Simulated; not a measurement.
# Ga4Pr2, r2SCAN: a self-consistent calculation at fixed positions

Program: an electronic-structure code (development build), plane waves with its own PAW datasets. The cell matches entry 1539626 of the Crystallography Open Database, at 0.970 times its volume per atom.

## Input

Lengths are in Å, energies in eV and positions fractional. Keys for the starting density, mixing and convergence are left out.

```yaml
crystal:
  lattice:
    - [4.24886294, 0.0, 0.0]
    - [-4.24886294, 7.35924445, 0.0]
    - [0.0, 0.0, 4.24985289]
  atoms:
    - { symbol: Ga, position: [0.3333, 0.33335, 0.5] }
    - { symbol: Ga, position: [0.3333, 0.83335, 0.5] }
    - { symbol: Ga, position: [0.6666, 0.16665, 0.5] }
    - { symbol: Ga, position: [0.6666, 0.66665, 0.5] }
    - { symbol: Pr, position: [0.0, 0.0, 0.0], spin: 2.0 }
    - { symbol: Pr, position: [0.0, 0.5, 0.0], spin: -2.0 }
kpoints:
  mp_grid: { grid: [5, 3, 4], shift: [0.5, 0.5, 0.0] }
magnetization:
  spin_polarized: true
scf:
  occupations: { method: fermi_dirac }
hamiltonian:
  pseudopotentials: { kind: paw }
  xc: r2scan
basis:
  ecutwfc: 500
```

## Result

- Free energy: -29063.0443 eV per cell, -4843.8407 eV per atom (its zero depends on the PAW datasets)
- Energy extrapolated to zero smearing: -29062.9519 eV per cell
- Valence electrons: 78
- k-points at the start of the run: 24
- Spin: collinear
- Total spin moment of the cell: about 0.0 μB

Electrons near each atom are the smooth valence density's integral over a sphere (radii in Å: Ga 1.40, Pr 1.40). The spheres may overlap, only waves up to 11 Å⁻¹ are summed, and the values aren't ionic charges. The spin moments are the program's own, from other spheres that don't overlap.

| Atom | Electrons | Spin moment, μB |
|---|---|---|
| Ga 1 | 12.32 | 0.01 |
| Ga 2 | 12.32 | -0.01 |
| Ga 3 | 12.32 | -0.01 |
| Ga 4 | 12.32 | 0.01 |
| Pr 5 | 10.38 | 2.22 |
| Pr 6 | 10.38 | -2.22 |

Long-wave Fourier components of the smooth valence density, as its integral over the cell times exp(-iG·r), in electrons:

| h k l | d, Å | Re | Im |
|---|---|---|---|
| 0 0 1 | 4.250 | -26.1 | 0.00 |
| 1 0 0 | 3.680 | -5.99 | -0.01 |
| 1 -2 0 | 3.680 | -5.97 | -0.01 |
| 0 2 0 | 3.680 | -5.98 | 0.00 |
| 1 0 1 | 2.782 | 27.4 | 0.01 |
| 1 0 -1 | 2.782 | 27.4 | 0.01 |
| 1 -2 1 | 2.782 | 27.4 | 0.01 |
| 1 -2 -1 | 2.782 | 27.4 | 0.01 |
| 0 2 1 | 2.782 | 27.4 | 0.00 |
| 0 2 -1 | 2.782 | 27.4 | 0.00 |
| 0 0 2 | 2.125 | 34.7 | 0.00 |
| 2 -2 0 | 2.124 | 34.7 | 0.02 |
| 1 2 0 | 2.124 | 34.7 | 0.01 |
| 1 -4 0 | 2.124 | 34.7 | 0.01 |

This state isn't known to be the ground state. An open f shell has many self-consistent states, and a run often ends in a higher one.
